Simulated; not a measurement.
# YPd3, r2SCAN +U with spin-orbit coupling: a self-consistent calculation at fixed positions

Program: an electronic-structure code (development build), plane waves with its own PAW datasets. The cell is strained, with displaced atoms. It was generated, and needn't be a real material.

## Input

Lengths are in Å, energies in eV and positions fractional. Keys for the starting density, mixing and convergence are left out.

```yaml
crystal:
  lattice:
    - [4.116182, -0.007302, -0.029228]
    - [-0.007302, 4.0966, 0.019485]
    - [-0.029228, 0.019485, 4.033954]
  atoms:
    - { symbol: "Y", position: [0.988049, 0.970308, 0.012778] }
    - { symbol: Pd, position: [0.017009, 0.497959, 0.514783], spin: 1, spin_axis: [-0.00725, 0.00483, 0.99996] }
    - { symbol: Pd, position: [0.507949, 0.016324, 0.475688], spin: 1, spin_axis: [-0.00725, 0.00483, 0.99996] }
    - { symbol: Pd, position: [0.499391, 0.523398, 0.984185], spin: 1, spin_axis: [-0.00725, 0.00483, 0.99996] }
kpoints:
  mp_grid: { grid: [5, 5, 5], shift: [0.5, 0.0, 0.5] }
magnetization:
  noncollinear: true
  spin_orbit: true
scf:
  occupations: { method: cold, width: 0.0164 }
hamiltonian:
  pseudopotentials: { kind: paw_fr }
  xc: r2scan
  hubbard:
    projectors: all-electron-ortho-atomic
    sites: [{ species: Pd, l: d, u_eff: 2.03 }]
basis:
  ecutwfc: 500
```

## Result

- Free energy: -24792.3456 eV per cell, -6198.0864 eV per atom (its zero depends on the PAW datasets)
- Energy extrapolated to zero smearing: -24792.3456 eV per cell
- Valence electrons: 65
- k-points at the start of the run: 125
- Spin: spinor wavefunctions, with every site's spin moment under 0.01 μB

Electrons near each atom are the smooth valence density's integral over a sphere (radii in Å: Y 1.40, Pd 1.40). The spheres may overlap, only waves up to 11 Å⁻¹ are summed, and the values aren't ionic charges.

| Atom | Electrons |
|---|---|
| Y 1 | 9.02 |
| Pd 2 | 17.45 |
| Pd 3 | 17.44 |
| Pd 4 | 17.45 |

Eigenvalues of the Hubbard occupation matrices (spin and orbital together):

- Pd 2 4d: 0.94 0.94 0.95 0.95 0.95 0.95 0.96 0.96 0.96 0.96
- Pd 3 4d: 0.94 0.94 0.95 0.95 0.95 0.95 0.96 0.96 0.97 0.97
- Pd 4 4d: 0.94 0.94 0.95 0.95 0.95 0.95 0.96 0.96 0.97 0.97

Long-wave Fourier components of the smooth valence density, as its integral over the cell times exp(-iG·r), in electrons:

| h k l | d, Å | Re | Im |
|---|---|---|---|
| 1 0 0 | 4.116 | -7.28 | -0.32 |
| 0 1 0 | 4.096 | -7.23 | 1.78 |
| 0 0 1 | 4.034 | -7.03 | -0.01 |
| 1 -1 0 | 2.909 | -6.46 | 1.92 |
| 1 0 -1 | 2.902 | -6.61 | -0.29 |
| 1 1 0 | 2.898 | -6.48 | 2.47 |
| 0 1 1 | 2.888 | -6.40 | -0.41 |
| 0 1 -1 | 2.861 | -5.85 | 8.11 |
| 1 0 1 | 2.860 | -6.10 | 2.21 |
| 1 -1 -1 | 2.378 | 31.8 | -0.82 |
| 1 1 -1 | 2.357 | 30.6 | -3.76 |
| 1 1 1 | 2.350 | 31.2 | -1.45 |
| 1 -1 1 | 2.340 | 30.5 | 1.51 |
| 2 0 0 | 2.058 | 26.0 | -1.92 |

This state isn't known to be the ground state.
